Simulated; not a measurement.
# LaFO, LC-ωPBE: a self-consistent calculation at fixed positions

Program: an electronic-structure code (development build), plane waves with its own PAW datasets. The system is an isolated atom, molecule or cluster in a periodic box.

## Input

Lengths are in Å, energies in eV and positions fractional. Keys for the starting density, mixing and convergence are left out.

```yaml
crystal:
  lattice:
    - [11.707739, 0.0, 0.0]
    - [0.0, 14.139537, 0.0]
    - [0.0, 0.0, 13.142461]
  atoms:
    - { symbol: La, position: [0.515146334, 0.565712623, 0.58503402] }
    - { symbol: F, position: [0.458430348, 0.379586887, 0.591615086] }
    - { symbol: O, position: [0.541569652, 0.620413113, 0.408384914] }
kpoints:
  mp_grid: { grid: [1, 1, 1], shift: [0, 0, 0] }
magnetization:
  spin_polarized: false
scf:
  occupations: { method: gaussian, width: 0.0372 }
hamiltonian:
  pseudopotentials: { kind: paw }
  xc: lc_wpbe
basis:
  ecutwfc: 420
```

## Result

- Free energy: -7621.2937 eV per cell, -2540.4312 eV per atom (its zero depends on the PAW datasets)
- Valence electrons: 24
- k-points at the start of the run: 1
- Spin: not polarised

Electrons near each atom are the smooth valence density's integral over a sphere (radii in Å: La 1.40, F 0.96, O 0.95). The spheres may overlap, only waves up to 11 Å⁻¹ are summed, and the values aren't ionic charges.

| Atom | Electrons |
|---|---|
| La 1 | 7.99 |
| F 2 | 6.62 |
| O 3 | 5.38 |

Long-wave Fourier components of the smooth valence density, as its integral over the cell times exp(-iG·r), in electrons:

| h k l | d, Å | Re | Im |
|---|---|---|---|
| 0 1 0 | 14.139 | -18.7 | 3.07 |
| 0 0 1 | 13.143 | -19.8 | 4.92 |
| 1 0 0 | 11.708 | -22.6 | 0.64 |
| 0 1 1 | 9.626 | 18.9 | -6.85 |
| 0 1 -1 | 9.626 | 11.8 | 1.74 |
| 1 1 0 | 9.018 | 14.8 | -3.44 |
| 1 -1 0 | 9.018 | 20.4 | 2.28 |
| 1 0 1 | 8.742 | 20.2 | -5.23 |
| 1 0 -1 | 8.742 | 17.0 | 4.15 |
| 1 1 1 | 7.436 | -16.5 | 6.71 |
| 1 1 -1 | 7.436 | -7.80 | -0.98 |
| 1 -1 1 | 7.436 | -14.6 | 2.45 |
| 1 -1 -1 | 7.436 | -19.1 | -6.24 |
| 0 2 0 | 7.070 | 6.22 | -5.00 |

This state isn't known to be the ground state.
